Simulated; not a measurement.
# Bi2Cd2I2Se4, r2SCAN: a self-consistent calculation at fixed positions

Program: an electronic-structure code (development build), plane waves with its own PAW datasets. The cell is strained, with displaced atoms. It was generated, and needn't be a real material.

## Input

Lengths are in Å, energies in eV and positions fractional. Keys for the starting density, mixing and convergence are left out.

```yaml
crystal:
  lattice:
    - [-0.04838, 4.152219, 0.059953]
    - [6.833387, -2.15493, -0.035912]
    - [0.164943, -0.147567, -9.947918]
  atoms:
    - { symbol: Bi, position: [0.3178, 0.588173, 0.304202] }
    - { symbol: Bi, position: [0.735385, 0.431329, 0.685141] }
    - { symbol: Cd, position: [0.003759, 0.008079, 0.499304] }
    - { symbol: Cd, position: [0.003147, 0.003591, 0.979114] }
    - { symbol: I, position: [0.37899, 0.7254, 0.931521] }
    - { symbol: I, position: [0.637915, 0.280476, 0.085884] }
    - { symbol: Se, position: [0.888046, 0.845164, 0.255077] }
    - { symbol: Se, position: [0.041288, 0.13548, 0.741988] }
    - { symbol: Se, position: [0.353033, 0.707756, 0.556313] }
    - { symbol: Se, position: [0.622182, 0.279652, 0.445764] }
kpoints:
  mp_grid: { grid: [5, 3, 2], shift: [0.0, 0.5, 0.0] }
magnetization:
  spin_polarized: false
scf:
  occupations: { method: gaussian, width: 0.2148 }
  lower_state_search: "off"
hamiltonian:
  pseudopotentials: { kind: paw }
  xc: r2scan
basis:
  ecutwfc: 500
```

## Result

- Free energy: -78332.1021 eV per cell, -7833.2102 eV per atom (its zero depends on the PAW datasets)
- Energy extrapolated to zero smearing: -78332.1021 eV per cell
- Valence electrons: 168
- k-points at the start of the run: 16
- Spin: not polarised

Electrons near each atom are the smooth valence density's integral over a sphere (radii in Å: Bi 1.40, Cd 1.40, I 1.40, Se 1.40). The spheres may overlap, only waves up to 11 Å⁻¹ are summed, and the values aren't ionic charges.

| Atom | Electrons |
|---|---|
| Bi 1 | 12.73 |
| Bi 2 | 12.67 |
| Cd 3 | 18.67 |
| Cd 4 | 18.70 |
| I 5 | 15.16 |
| I 6 | 15.13 |
| Se 7 | 15.11 |
| Se 8 | 15.13 |
| Se 9 | 15.06 |
| Se 10 | 15.08 |

Long-wave Fourier components of the smooth valence density, as its integral over the cell times exp(-iG·r), in electrons:

| h k l | d, Å | Re | Im |
|---|---|---|---|
| 0 0 1 | 9.945 | -12.0 | 0.70 |
| 0 1 0 | 6.807 | 20.0 | 0.92 |
| 0 1 1 | 5.662 | 18.8 | 4.92 |
| 0 1 -1 | 5.573 | -1.89 | -1.65 |
| 0 0 2 | 4.972 | 25.9 | 0.94 |
| 0 1 2 | 4.048 | 9.23 | 4.96 |
| 1 -1 0 | 3.995 | 19.8 | 4.61 |
| 0 1 -2 | 3.983 | 33.4 | -7.81 |
| 1 0 0 | 3.945 | 14.3 | 4.71 |
| 1 -1 -1 | 3.750 | 10.2 | 2.12 |
| 1 0 -1 | 3.696 | -7.22 | -7.37 |
| 1 -1 1 | 3.666 | -7.18 | 0.44 |
| 1 0 1 | 3.639 | 10.1 | 8.51 |
| 0 2 0 | 3.403 | -9.47 | -4.94 |

This state isn't known to be the ground state.
